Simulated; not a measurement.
# Ni2C2O6, PBEsol +U: a self-consistent calculation at fixed positions

Program: an electronic-structure code (development build), plane waves with its own PAW datasets. The cell is strained, with displaced atoms. It was generated, and needn't be a real material.

## Input

Lengths are in Å, energies in eV and positions fractional. Keys for the starting density, mixing and convergence are left out.

```yaml
crystal:
  lattice:
    - [4.597781, 0.01225, -0.047359]
    - [-2.288282, 3.940257, 0.032622]
    - [-2.345794, 1.32033, 4.957306]
  atoms:
    - { symbol: Ni, position: [0.000156, 0.009147, 0.986592] }
    - { symbol: Ni, position: [0.507795, 0.508645, 0.493567] }
    - { symbol: C, position: [0.239111, 0.74859, 0.75045] }
    - { symbol: C, position: [0.750902, 0.246999, 0.2462] }
    - { symbol: O, position: [0.958527, 0.461087, 0.748757] }
    - { symbol: O, position: [0.540551, 0.75465, 0.752431] }
    - { symbol: O, position: [0.245499, 0.020411, 0.756271] }
    - { symbol: O, position: [0.006822, 0.5106, 0.24687] }
    - { symbol: O, position: [0.453978, 0.247146, 0.253283] }
    - { symbol: O, position: [0.756252, 0.973452, 0.258798] }
kpoints:
  mp_grid: { grid: [5, 5, 4], shift: [0.0, 0.0, 0.5] }
magnetization:
  spin_polarized: false
scf:
  occupations: { method: fermi_dirac }
hamiltonian:
  pseudopotentials: { kind: paw }
  xc: pbesol
  hubbard:
    projectors: all-electron-ortho-atomic
    sites: [{ species: Ni, l: d, u: 3.65, j: 0.66 }]
basis:
  ecutwfc: 420
```

## Result

- Free energy: -15459.7502 eV per cell, -1545.9750 eV per atom (its zero depends on the PAW datasets)
- Energy extrapolated to zero smearing: -15459.6212 eV per cell
- Valence electrons: 80
- k-points at the start of the run: 50
- Spin: not polarised

Electrons near each atom are the smooth valence density's integral over a sphere (radii in Å: Ni 1.38, C 1.06, O 0.95). The spheres may overlap, only waves up to 11 Å⁻¹ are summed, and the values aren't ionic charges.

| Atom | Electrons |
|---|---|
| Ni 1 | 17.73 |
| Ni 2 | 17.66 |
| C 3 | 5.81 |
| C 4 | 6.30 |
| O 5 | 5.93 |
| O 6 | 5.83 |
| O 7 | 6.01 |
| O 8 | 6.09 |
| O 9 | 5.82 |
| O 10 | 6.03 |

Eigenvalues of the Hubbard occupation matrices (for one spin):

- Ni 1 3d: 0.60 0.70 0.99 0.99 0.99
- Ni 2 3d: 0.62 0.68 0.99 0.99 0.99

Long-wave Fourier components of the smooth valence density, as the integral over the cell of the density times exp(-iG·r), in electrons:

| h k l | d, Å | Re | Im |
|---|---|---|---|
| 0 0 1 | 4.930 | -0.02 | 0.66 |
| 1 -1 -1 | 3.847 | -0.44 | 0.27 |
| 1 0 0 | 3.830 | 0.70 | 1.64 |
| 0 1 0 | 3.809 | 0.31 | -0.74 |
| 1 0 -1 | 3.529 | 18.6 | -2.77 |
| 0 1 1 | 3.488 | 17.3 | 0.41 |
| 1 -1 0 | 3.464 | 18.6 | 0.63 |
| 1 -1 -2 | 2.731 | 34.1 | -2.71 |
| 0 1 -1 | 2.692 | 34.5 | -3.12 |
| 1 0 1 | 2.689 | 33.9 | 0.49 |
| 0 0 2 | 2.465 | -1.78 | 3.77 |
| 1 0 -2 | 2.392 | -0.65 | -0.72 |
| 0 1 2 | 2.372 | -0.34 | 2.44 |
| 1 -1 1 | 2.348 | 0.08 | 0.62 |

This state isn't known to be the ground state. Spin polarisation was switched off, and a magnetic state may lie much lower.
